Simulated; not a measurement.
# O2Na5CuSSr, r2SCAN: a self-consistent calculation at fixed positions

Program: an electronic-structure code (development build), plane waves with its own PAW datasets. The cell is a crystal's, with a point defect. It was generated, and needn't be a real material.

## Input

Lengths are in Å, energies in eV and positions fractional. Keys for the starting density, mixing and convergence are left out.

```yaml
crystal:
  lattice:
    - [4.83481, 0.007275, 0.017462]
    - [0.007275, 4.832608, 0.024434]
    - [0.031439, 0.043991, 8.894312]
  atoms:
    - { symbol: O, position: [0.011314, 0.003169, 0.217711] }
    - { symbol: O, position: [0.998591, 0.991684, 0.778828] }
    - { symbol: Na, position: [0.498407, 0.982675, 0.254729] }
    - { symbol: Na, position: [0.998635, 0.498117, 0.264731] }
    - { symbol: Na, position: [0.508285, 0.02796, 0.732825] }
    - { symbol: Na, position: [0.995114, 0.509921, 0.736557] }
    - { symbol: Cu, position: [4.2e-05, 0.002435, 0.994965] }
    - { symbol: Na, position: [0.008048, 0.004249, 0.496122] }
    - { symbol: S, position: [0.508644, 0.503618, 0.499369] }
    - { symbol: Sr, position: [0.412573, 0.410336, 0.029789] }
kpoints:
  mp_grid: { grid: [4, 4, 2], shift: [0.0, 0.0, 0.0] }
magnetization:
  spin_polarized: false
scf:
  occupations: { method: fermi_dirac }
  lower_state_search: "off"
hamiltonian:
  pseudopotentials: { kind: paw }
  xc: r2scan
basis:
  ecutwfc: 500
```

## Result

- Free energy: -19675.7345 eV per cell, -1967.5734 eV per atom (its zero depends on the PAW datasets)
- Energy extrapolated to zero smearing: -19675.7196 eV per cell
- Valence electrons: 92
- k-points at the start of the run: 20
- Spin: not polarised

Electrons near each atom are the smooth valence density's integral over a sphere (radii in Å: O 0.95, Na 1.40, Cu 1.40, S 1.32, Sr 1.40). The spheres may overlap, only waves up to 11 Å⁻¹ are summed, and the values aren't ionic charges.

| Atom | Electrons |
|---|---|
| O 1 | 5.58 |
| O 2 | 5.58 |
| Na 3 | 8.32 |
| Na 4 | 8.30 |
| Na 5 | 8.28 |
| Na 6 | 8.28 |
| Cu 7 | 18.70 |
| Na 8 | 8.23 |
| S 9 | 5.17 |
| Sr 10 | 8.00 |

Long-wave Fourier components of the smooth valence density, as its integral over the cell times exp(-iG·r), in electrons:

| h k l | d, Å | Re | Im |
|---|---|---|---|
| 0 0 1 | 8.894 | 12.5 | -1.28 |
| 1 0 0 | 4.835 | 25.4 | -3.40 |
| 0 1 0 | 4.832 | 25.3 | -3.93 |
| 0 0 2 | 4.447 | -5.33 | -2.21 |
| 0 1 1 | 4.264 | 10.9 | -2.04 |
| 1 0 1 | 4.260 | 8.01 | -1.73 |
| 1 0 -1 | 4.235 | 11.3 | -4.63 |
| 0 1 -1 | 4.228 | 9.76 | -4.58 |
| 1 1 0 | 3.423 | 9.94 | 4.16 |
| 1 -1 0 | 3.413 | 12.8 | -1.38 |
| 0 1 2 | 3.289 | 4.56 | -1.46 |
| 1 0 2 | 3.285 | 4.79 | 0.92 |
| 1 0 -2 | 3.261 | 6.83 | -6.71 |
| 0 1 -2 | 3.256 | 7.23 | -4.39 |

This state isn't known to be the ground state.
